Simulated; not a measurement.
# NbO3Ca, PBE +U with spin-orbit coupling: a self-consistent calculation at fixed positions

Program: an electronic-structure code (development build), plane waves with its own PAW datasets. The cell is a known structure type with other elements put in, at an estimated volume, with no exact symmetry. It was generated, and needn't be a real material.

## Input

Lengths are in Å, energies in eV and positions fractional. Keys for the starting density, mixing and convergence are left out.

```yaml
crystal:
  lattice:
    - [4.02357927, 0.0, 0.0]
    - [0.0, 4.02357927, 0.0]
    - [0.0, 0.0, 4.02357927]
  atoms:
    - { symbol: Nb, position: [0.978221126, 0.014027481, 0.981915242] }
    - { symbol: O, position: [0.488478896, 0.019126384, 0.008841706] }
    - { symbol: O, position: [0.987075975, 0.515635393, 0.972683788] }
    - { symbol: O, position: [0.985114744, 0.998989374, 0.488021396] }
    - { symbol: Ca, position: [0.510922371, 0.486904169, 0.508685654] }
kpoints:
  mp_grid: { grid: [5, 5, 5], shift: [0.0, 0.0, 0.0] }
magnetization:
  noncollinear: true
  spin_orbit: true
scf:
  occupations: { method: gaussian, width: 0.0591 }
hamiltonian:
  pseudopotentials: { kind: paw_fr }
  xc: pbe
  hubbard:
    projectors: all-electron-ortho-atomic
    sites: [{ species: Nb, l: d, u: 1.79, j: 0.7 }]
basis:
  ecutwfc: 420
```

## Result

- Free energy: -8077.3166 eV per cell, -1615.4633 eV per atom (its zero depends on the PAW datasets)
- Energy extrapolated to zero smearing: -8077.3133 eV per cell
- Valence electrons: 41
- k-points at the start of the run: 63
- Spin: spinor wavefunctions, with every site's spin moment under 0.01 μB

Electrons near each atom are the smooth valence density's integral over a sphere (radii in Å: Nb 1.40, O 0.95, Ca 1.40). The spheres may overlap, only waves up to 11 Å⁻¹ are summed, and the values aren't ionic charges.

| Atom | Electrons |
|---|---|
| Nb 1 | 12.07 |
| O 2 | 5.75 |
| O 3 | 5.75 |
| O 4 | 5.75 |
| Ca 5 | 8.31 |

Eigenvalues of the Hubbard occupation matrices (spin and orbital together):

- Nb 1 4d: 0.32 0.32 0.32 0.32 0.36 0.36 0.39 0.39 0.40 0.40

Long-wave Fourier components of the smooth valence density, as the integral over the cell of the density times exp(-iG·r), in electrons:

| h k l | d, Å | Re | Im |
|---|---|---|---|
| 0 0 1 | 4.024 | 6.93 | 1.58 |
| 0 1 0 | 4.024 | 7.01 | -1.42 |
| 1 0 0 | 4.024 | 6.95 | 2.21 |
| 0 1 1 | 2.845 | 7.25 | -1.14 |
| 0 1 -1 | 2.845 | 7.26 | 0.66 |
| 1 0 1 | 2.845 | 6.97 | 1.20 |
| 1 0 -1 | 2.845 | 7.31 | -0.97 |
| 1 1 0 | 2.845 | 7.27 | 1.11 |
| 1 -1 0 | 2.845 | 7.20 | -0.64 |
| 1 1 1 | 2.323 | -10.4 | 0.15 |
| 1 1 -1 | 2.323 | -10.4 | -0.04 |
| 1 -1 1 | 2.323 | -10.4 | 0.17 |
| 1 -1 -1 | 2.323 | -10.4 | -0.01 |
| 0 0 2 | 2.012 | 16.2 | 1.61 |

A later search on this cell and these settings reached a state 5.2 meV per atom lower, so the state above isn't the ground state.
